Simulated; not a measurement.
# Fe3AsO7, r2SCAN: a self-consistent calculation at fixed positions

Program: an electronic-structure code (development build), plane waves with its own PAW datasets. The cell is a known structure type with other elements put in, at an estimated volume. It was generated, and needn't be a real material.

## Input

Lengths are in Å, energies in eV and positions fractional. Keys for the starting density, mixing and convergence are left out.

```yaml
crystal:
  lattice:
    - [4.00252231, 2.31085419, 2.28739732]
    - [-4.00252231, 2.31085419, 2.28739732]
    - [0.0, -4.62171827, 2.28739732]
  atoms:
    - { symbol: Fe, position: [0.5395, 0.1485, 0.5395] }
    - { symbol: Fe, position: [0.5395, 0.5395, 0.1485] }
    - { symbol: Fe, position: [0.1485, 0.5395, 0.5395] }
    - { symbol: As, position: [0.0, 0.0, 0.0] }
    - { symbol: O, position: [0.2289, 0.2289, 0.2289] }
    - { symbol: O, position: [0.3895, 0.7668, 0.3895] }
    - { symbol: O, position: [0.3895, 0.3895, 0.7668] }
    - { symbol: O, position: [0.7668, 0.3895, 0.3895] }
    - { symbol: O, position: [0.833, 0.144, 0.833] }
    - { symbol: O, position: [0.833, 0.833, 0.144] }
    - { symbol: O, position: [0.144, 0.833, 0.833] }
kpoints:
  mp_grid: { grid: [4, 4, 4], shift: [0.5, 0.5, 0.5] }
magnetization:
  spin_polarized: false
scf:
  occupations: { method: fermi_dirac }
  lower_state_search: "off"
hamiltonian:
  pseudopotentials: { kind: paw }
  xc: r2scan
basis:
  ecutwfc: 500
```

## Result

- Free energy: -22291.6601 eV per cell, -2026.5146 eV per atom (its zero depends on the PAW datasets)
- Energy extrapolated to zero smearing: -22291.5438 eV per cell
- Valence electrons: 105
- k-points at the start of the run: 10
- Spin: not polarised

Electrons near each atom are the smooth valence density's integral over a sphere (radii in Å: Fe 1.40, As 1.40, O 0.95). The spheres may overlap, only waves up to 11 Å⁻¹ are summed, and the values aren't ionic charges.

| Atom | Electrons |
|---|---|
| Fe 1 | 16.13 |
| Fe 2 | 16.13 |
| Fe 3 | 16.13 |
| As 4 | 19.94 |
| O 5 | 5.99 |
| O 6 | 5.66 |
| O 7 | 5.66 |
| O 8 | 5.66 |
| O 9 | 6.12 |
| O 10 | 6.12 |
| O 11 | 6.12 |

Long-wave Fourier components of the smooth valence density, as its integral over the cell times exp(-iG·r), in electrons:

| h k l | d, Å | Re | Im |
|---|---|---|---|
| 0 0 1 | 4.877 | -4.20 | -5.96 |
| 1 0 0 | 4.877 | -4.20 | -5.96 |
| 0 1 0 | 4.877 | -4.20 | -5.96 |
| 0 1 -1 | 4.003 | 8.56 | 0.00 |
| 1 0 -1 | 4.003 | 8.56 | 0.00 |
| 1 -1 0 | 4.003 | 8.56 | 0.00 |
| 1 -1 1 | 3.094 | 41.1 | -16.1 |
| 1 1 -1 | 3.094 | 41.1 | -16.1 |
| 1 -1 -1 | 3.094 | 41.1 | 16.1 |
| 0 1 1 | 3.075 | 19.5 | 16.8 |
| 1 0 1 | 3.075 | 19.5 | 16.8 |
| 1 1 0 | 3.075 | 19.5 | 16.8 |
| 0 1 -2 | 2.448 | 6.40 | -9.90 |
| 1 0 -2 | 2.448 | 6.40 | -9.90 |

This state isn't known to be the ground state.
